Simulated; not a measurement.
# Pd2Nb4, r2SCANh: a self-consistent calculation at fixed positions

Program: an electronic-structure code (development build), plane waves with its own PAW datasets. The cell is a known structure type with other elements put in, at an estimated volume. It was generated, and needn't be a real material.

## Input

Lengths are in Å, energies in eV and positions fractional. Keys for the starting density, mixing and convergence are left out.

```yaml
crystal:
  lattice:
    - [0.0, 3.431684, 0.0]
    - [5.437659, -1.715842, 0.0]
    - [0.892271, 0.0, -4.59537]
  atoms:
    - { symbol: Pd, position: [0.23124, 0.46248, 0.6517] }
    - { symbol: Pd, position: [0.76876, 0.53752, 0.3483] }
    - { symbol: Nb, position: [0.41717, 0.83434, 0.3019] }
    - { symbol: Nb, position: [0.58283, 0.16566, 0.6981] }
    - { symbol: Nb, position: [0.15928, 0.31856, 0.17996] }
    - { symbol: Nb, position: [0.84072, 0.68144, 0.82004] }
kpoints:
  mp_grid: { grid: [4, 2, 3], shift: [0, 0, 0] }
magnetization:
  spin_polarized: false
scf:
  occupations: { method: fermi_dirac, width: 0.0685 }
hamiltonian:
  pseudopotentials: { kind: paw }
  xc: r2scanh
basis:
  ecutwfc: 500
```

## Result

The hybrid ran on the mesh above. Its free energy and density were then corrected to a 6×4×4 mesh, by adding the change that an r2SCAN run showed between the two meshes.

- Free energy: -32210.4830 eV per cell, -5368.4138 eV per atom (its zero depends on the PAW datasets)
- Valence electrons: 88
- k-points at the start of the run: 14
- Spin: not polarised

Electrons near each atom are the smooth valence density's integral over a sphere (radii in Å: Pd 1.40, Nb 1.40). The spheres may overlap, only waves up to 11 Å⁻¹ are summed, and the values aren't ionic charges.

| Atom | Electrons |
|---|---|
| Pd 1 | 19.45 |
| Pd 2 | 19.45 |
| Nb 3 | 12.00 |
| Nb 4 | 12.00 |
| Nb 5 | 12.11 |
| Nb 6 | 12.11 |

Long-wave Fourier components of the smooth valence density, as its integral over the cell times exp(-iG·r), in electrons:

| h k l | d, Å | Re | Im |
|---|---|---|---|
| 0 1 0 | 5.338 | -28.3 | 0.00 |
| 0 0 1 | 4.595 | -15.0 | 0.00 |
| 0 1 1 | 3.866 | 14.6 | 0.00 |
| 1 0 0 | 3.267 | -2.03 | 0.00 |
| 1 -1 0 | 3.267 | -2.02 | 0.00 |
| 0 1 -1 | 3.195 | 4.16 | 0.00 |
| 1 0 1 | 2.739 | 7.09 | 0.00 |
| 1 -1 -1 | 2.739 | 7.08 | 0.00 |
| 0 2 0 | 2.669 | 5.23 | 0.00 |
| 1 0 -1 | 2.592 | 1.89 | 0.00 |
| 1 -1 1 | 2.592 | 1.88 | 0.00 |
| 0 2 1 | 2.527 | -2.27 | 0.00 |
| 1 1 0 | 2.470 | -17.2 | 0.00 |
| 1 -2 0 | 2.470 | -17.2 | 0.00 |

This state isn't known to be the ground state.
